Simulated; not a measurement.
# B8Os6Sc2, PBE: a self-consistent calculation at fixed positions

Program: an electronic-structure code (development build), plane waves with its own PAW datasets. The cell matches entry 1511504 of the Crystallography Open Database, at 0.998 times its volume per atom.

## Input

Lengths are in Å, energies in eV and positions fractional. Keys for the starting density, mixing and convergence are left out.

```yaml
crystal:
  lattice:
    - [2.94851, 0.0, 0.0]
    - [1.474255, -5.894922, 0.0]
    - [0.0, 0.0, -9.813044]
  atoms:
    - { symbol: B, position: [0.646, 0.708, 0.75] }
    - { symbol: B, position: [0.354, 0.292, 0.25] }
    - { symbol: Os, position: [0.2014, 0.5972, 0.3918] }
    - { symbol: Os, position: [0.7986, 0.4028, 0.8918] }
    - { symbol: Os, position: [0.7986, 0.4028, 0.6082] }
    - { symbol: Os, position: [0.2014, 0.5972, 0.1082] }
    - { symbol: B, position: [0.368, 0.264, 0.75] }
    - { symbol: B, position: [0.632, 0.736, 0.25] }
    - { symbol: Sc, position: [0.5, 0.0, 0.0] }
    - { symbol: Sc, position: [0.5, 0.0, 0.5] }
    - { symbol: B, position: [0.153, 0.694, 0.892] }
    - { symbol: B, position: [0.847, 0.306, 0.392] }
    - { symbol: B, position: [0.847, 0.306, 0.108] }
    - { symbol: B, position: [0.153, 0.694, 0.608] }
    - { symbol: Os, position: [0.0106, 0.9788, 0.75] }
    - { symbol: Os, position: [0.9894, 0.0212, 0.25] }
kpoints:
  mp_grid: { grid: [6, 3, 2], shift: [0.0, 0.5, 0.5] }
magnetization:
  spin_polarized: false
scf:
  occupations: { method: fermi_dirac }
  lower_state_search: "off"
hamiltonian:
  pseudopotentials: { kind: paw }
  xc: pbe
basis:
  ecutwfc: 420
```

## Result

- Free energy: -73833.2609 eV per cell, -4614.5788 eV per atom (its zero depends on the PAW datasets)
- Energy extrapolated to zero smearing: -73833.1942 eV per cell
- Valence electrons: 142
- k-points at the start of the run: 10
- Spin: not polarised

Electrons near each atom are the smooth valence density's integral over a sphere (radii in Å: B 1.15, Os 1.40, Sc 1.40). The spheres may overlap, only waves up to 11 Å⁻¹ are summed, and the values aren't ionic charges.

| Atom | Electrons |
|---|---|
| B 1 | 3.24 |
| B 2 | 3.24 |
| Os 3 | 15.31 |
| Os 4 | 15.31 |
| Os 5 | 15.31 |
| Os 6 | 15.31 |
| B 7 | 3.35 |
| B 8 | 3.35 |
| Sc 9 | 9.84 |
| Sc 10 | 9.84 |
| B 11 | 3.17 |
| B 12 | 3.17 |
| B 13 | 3.17 |
| B 14 | 3.17 |
| Os 15 | 15.44 |
| Os 16 | 15.44 |

Long-wave Fourier components of the smooth valence density, as its integral over the cell times exp(-iG·r), in electrons:

| h k l | d, Å | Re | Im |
|---|---|---|---|
| 0 1 0 | 5.895 | -4.10 | 0.00 |
| 0 1 1 | 5.053 | 9.99 | 0.00 |
| 0 1 -1 | 5.053 | -9.99 | 0.00 |
| 0 0 2 | 4.907 | -4.49 | 0.00 |
| 0 1 2 | 3.771 | -13.6 | 0.00 |
| 0 1 -2 | 3.771 | -13.6 | 0.00 |
| 0 2 0 | 2.947 | 32.9 | 0.00 |
| 1 0 0 | 2.860 | 15.3 | 0.00 |
| 1 1 0 | 2.860 | 15.3 | 0.00 |
| 0 1 3 | 2.860 | 15.6 | 0.00 |
| 0 1 -3 | 2.860 | -15.6 | 0.00 |
| 0 2 1 | 2.823 | -21.8 | 0.00 |
| 0 2 -1 | 2.823 | 21.8 | 0.00 |
| 1 0 1 | 2.746 | -16.3 | 0.00 |

This state isn't known to be the ground state.
